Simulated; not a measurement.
# SbS4Cr3, PBEsol: a self-consistent calculation at fixed positions

Program: an electronic-structure code (development build), plane waves with its own PAW datasets. The cell is a known structure type with other elements put in, at an estimated volume. It was generated, and needn't be a real material.

## Input

Lengths are in Å, energies in eV and positions fractional. Keys for the starting density, mixing and convergence are left out.

```yaml
crystal:
  lattice:
    - [0.0, 5.41141733, 0.0]
    - [5.41141733, 0.0, 0.0]
    - [2.70570816, 2.70570816, -5.41141733]
  atoms:
    - { symbol: Sb, position: [0.0, 0.0, 0.0] }
    - { symbol: S, position: [0.375, 0.375, 0.75] }
    - { symbol: S, position: [0.625, 0.125, 0.25] }
    - { symbol: S, position: [0.875, 0.875, 0.75] }
    - { symbol: S, position: [0.125, 0.625, 0.25] }
    - { symbol: Cr, position: [0.75, 0.25, 0.5], spin: 3, spin_axis: [0.96219, -0.22749, -0.14981] }
    - { symbol: Cr, position: [0.25, 0.75, 0.5], spin: 3, spin_axis: [0.09133, -0.96705, -0.23764] }
    - { symbol: Cr, position: [0.5, 0.5, 0.0], spin: 3, spin_axis: [0.55135, -0.76757, 0.32689] }
kpoints:
  mp_grid: { grid: [4, 4, 4], shift: [0.0, 0.0, 0.5] }
magnetization:
  noncollinear: true
  spin_orbit: false
scf:
  occupations: { method: fermi_dirac }
hamiltonian:
  pseudopotentials: { kind: paw }
  xc: pbesol
basis:
  ecutwfc: 420
```

## Result

- Free energy: -19995.0722 eV per cell, -2499.3840 eV per atom (its zero depends on the PAW datasets)
- Energy extrapolated to zero smearing: -19994.9904 eV per cell
- Valence electrons: 81
- k-points at the start of the run: 18
- Spin: spinor wavefunctions
- Total spin moment of the cell: about (0.2, -0.4, 0.8) μB

Electrons near each atom are the smooth valence density's integral over a sphere (radii in Å: Sb 1.40, S 1.32, Cr 1.40). The spheres may overlap, only waves up to 11 Å⁻¹ are summed, and the values aren't ionic charges. The spin moments are the program's own, under a smooth weight round each atom that overlaps its neighbours', so an atom can show some of a neighbour's spin and they needn't add up to the total.

| Atom | Electrons | Spin moment (x, y, z), μB |
|---|---|---|
| Sb 1 | 13.43 | 0.00, 0.00, 0.00 |
| S 2 | 5.60 | 0.00, 0.00, 0.00 |
| S 3 | 5.60 | 0.00, 0.00, 0.00 |
| S 4 | 5.60 | 0.00, 0.00, 0.00 |
| S 5 | 5.60 | 0.00, 0.00, 0.00 |
| Cr 6 | 13.38 | 1.78, 2.32, -0.61 |
| Cr 7 | 13.38 | -2.35, -1.35, -1.26 |
| Cr 8 | 13.38 | 0.79, -1.34, 2.58 |

Long-wave Fourier components of the smooth valence density, as its integral over the cell times exp(-iG·r), in electrons:

| h k l | d, Å | Re | Im |
|---|---|---|---|
| 0 0 1 | 5.411 | 0.12 | 0.00 |
| 0 1 0 | 4.840 | -0.02 | 0.00 |
| 0 1 1 | 4.840 | -0.02 | 0.00 |
| 1 0 0 | 4.840 | -0.02 | 0.00 |
| 1 0 1 | 4.840 | -0.02 | 0.00 |
| 1 1 1 | 3.826 | -0.34 | 0.00 |
| 1 -1 0 | 3.826 | -0.34 | 0.00 |
| 1 1 0 | 3.124 | 38.0 | 11.2 |
| 1 1 2 | 3.124 | 38.0 | -11.2 |
| 1 -1 1 | 3.124 | 38.0 | 11.2 |
| 1 -1 -1 | 3.124 | 38.0 | -11.2 |
| 0 1 2 | 3.002 | -0.63 | 0.00 |
| 0 1 -1 | 3.002 | -0.63 | 0.00 |
| 1 0 2 | 3.002 | -0.63 | 0.00 |

This state isn't known to be the ground state.
